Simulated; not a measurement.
# AlAs, a composed functional: a self-consistent calculation at fixed positions

Program: an electronic-structure code (development build), plane waves with its own PAW datasets. The cell is a known structure type with other elements put in, at an estimated volume. It was generated, and needn't be a real material.

## Input

Lengths are in Å, energies in eV and positions fractional. Keys for the starting density, mixing and convergence are left out.

```yaml
crystal:
  lattice:
    - [0.0, 2.588406, 2.588406]
    - [2.588406, 0.0, 2.588406]
    - [2.588406, 2.588406, 0.0]
  atoms:
    - { symbol: Al, position: [0.0, 0.0, 0.0] }
    - { symbol: As, position: [0.25, 0.25, 0.25] }
kpoints:
  mp_grid: { grid: [6, 6, 6], shift: [0.0, 0.0, 0.0] }
magnetization:
  spin_polarized: false
scf:
  occupations: { method: fermi_dirac }
  lower_state_search: "off"
hamiltonian:
  pseudopotentials: { kind: paw }
  xc:
    exchange: { pbe: { weight: 1.0, kappa: 0.465, mu: 0.1826 } }
    correlation: { pbe: { weight: 1.0, beta: 0.0871 } }
basis:
  ecutwfc: 420
```

## Result

- Free energy: -5355.1543 eV per cell, -2677.5771 eV per atom (its zero depends on the PAW datasets)
- Energy extrapolated to zero smearing: -5355.1538 eV per cell
- Valence electrons: 18
- k-points at the start of the run: 16
- Spin: not polarised

Electrons near each atom are the smooth valence density's integral over a sphere (radii in Å: Al 1.40, As 1.40). The spheres may overlap, only waves up to 11 Å⁻¹ are summed, and the values aren't ionic charges.

| Atom | Electrons |
|---|---|
| Al 1 | 2.93 |
| As 2 | 14.76 |

Long-wave Fourier components of the smooth valence density, as its integral over the cell times exp(-iG·r), in electrons:

| h k l | d, Å | Re | Im |
|---|---|---|---|
| 0 0 1 | 2.989 | 0.52 | -10.2 |
| 0 1 0 | 2.989 | 0.52 | -10.2 |
| 1 0 0 | 2.989 | 0.52 | -10.2 |
| 1 1 1 | 2.989 | 0.52 | 10.2 |
| 0 1 1 | 2.588 | -8.87 | 0.00 |
| 1 0 1 | 2.588 | -8.87 | 0.00 |
| 1 1 0 | 2.588 | -8.87 | 0.00 |
| 0 1 -1 | 1.830 | 6.31 | 0.00 |
| 1 0 -1 | 1.830 | 6.31 | 0.00 |
| 1 1 2 | 1.830 | 6.31 | 0.00 |
| 1 -1 0 | 1.830 | 6.31 | 0.00 |
| 1 2 1 | 1.830 | 6.31 | 0.00 |
| 2 1 1 | 1.830 | 6.31 | 0.00 |
| 0 1 2 | 1.561 | -0.20 | 5.26 |

This state isn't known to be the ground state.
